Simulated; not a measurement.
# Ba2F12Cr2, a composed functional: a self-consistent calculation at fixed positions

Program: an electronic-structure code (development build), plane waves with its own PAW datasets. The cell is a slab in vacuum. It was generated, and needn't be a real material.

## Input

Lengths are in Å, energies in eV and positions fractional. Keys for the starting density, mixing and convergence are left out.

```yaml
crystal:
  lattice:
    - [4.825818, 0.0, 0.0]
    - [-1.515306, -6.291817, 0.0]
    - [0.0, 0.0, 23.37865485]
  atoms:
    - { symbol: Ba, position: [0.495658, 0.749826, 0.42368396] }
    - { symbol: Ba, position: [0.482726, 0.266265, 0.57880995] }
    - { symbol: F, position: [0.906432, 0.50797, 0.42133666] }
    - { symbol: F, position: [0.896363, 0.031856, 0.57445899] }
    - { symbol: F, position: [0.267532, 0.330641, 0.36523566] }
    - { symbol: F, position: [0.253751, 0.837279, 0.52057342] }
    - { symbol: F, position: [0.27288, 0.330575, 0.47758039] }
    - { symbol: F, position: [0.240597, 0.840416, 0.63642049] }
    - { symbol: F, position: [0.099466, 0.997033, 0.41835482] }
    - { symbol: F, position: [0.101261, 0.504889, 0.57977882] }
    - { symbol: F, position: [0.72178, 0.188361, 0.36357952] }
    - { symbol: F, position: [0.724324, 0.680977, 0.51816871] }
    - { symbol: F, position: [0.726712, 0.17856, 0.47739189] }
    - { symbol: F, position: [0.740793, 0.695798, 0.63262648] }
    - { symbol: Cr, position: [0.992044, 0.236062, 0.42529899] }
    - { symbol: Cr, position: [0.981473, 0.76183, 0.57678767] }
kpoints:
  mp_grid: { grid: [4, 3, 1], shift: [0.5, 0.0, 0.0] }
magnetization:
  spin_polarized: false
scf:
  occupations: { method: fermi_dirac }
  lower_state_search: "off"
hamiltonian:
  pseudopotentials: { kind: paw }
  xc: { exchange: { b88: 0.73, rpbe: 0.27 }, correlation: vwn5 }
efield:
  axis: 3
  dipole_correction: true
basis:
  ecutwfc: 420
```

## Result

- Free energy: -28733.1879 eV per cell, -1795.8242 eV per atom (its zero depends on the PAW datasets)
- Energy extrapolated to zero smearing: -28732.8310 eV per cell
- Valence electrons: 132
- k-points at the start of the run: 6
- Spin: not polarised

Electrons near each atom are the smooth valence density's integral over a sphere (radii in Å: Ba 1.40, F 0.96, Cr 1.40). The spheres may overlap, only waves up to 11 Å⁻¹ are summed, and the values aren't ionic charges.

| Atom | Electrons |
|---|---|
| Ba 1 | 7.30 |
| Ba 2 | 7.29 |
| F 3 | 6.73 |
| F 4 | 6.74 |
| F 5 | 6.66 |
| F 6 | 6.75 |
| F 7 | 6.76 |
| F 8 | 6.69 |
| F 9 | 6.77 |
| F 10 | 6.74 |
| F 11 | 6.65 |
| F 12 | 6.76 |
| F 13 | 6.77 |
| F 14 | 6.73 |
| Cr 15 | 15.19 |
| Cr 16 | 15.15 |

Long-wave Fourier components of the smooth valence density, as its integral over the cell times exp(-iG·r), in electrons:

| h k l | d, Å | Re | Im |
|---|---|---|---|
| 0 0 1 | 23.379 | -113 | -0.30 |
| 0 0 2 | 11.689 | 64.1 | 0.45 |
| 0 0 3 | 7.793 | -10.4 | -0.43 |
| 0 1 0 | 6.292 | 2.04 | -0.81 |
| 0 1 1 | 6.076 | -26.7 | 1.69 |
| 0 1 -1 | 6.076 | 23.4 | -0.45 |
| 0 0 4 | 5.845 | -26.2 | 0.46 |
| 0 1 2 | 5.540 | 37.4 | -1.51 |
| 0 1 -2 | 5.540 | -35.8 | 1.09 |
| 0 1 3 | 4.895 | -30.5 | 0.45 |
| 0 1 -3 | 4.895 | 30.4 | -0.76 |
| 1 0 0 | 4.692 | 26.5 | 0.72 |
| 0 0 5 | 4.676 | 36.7 | -0.68 |
| 1 0 1 | 4.600 | -23.4 | 0.44 |

This state isn't known to be the ground state.
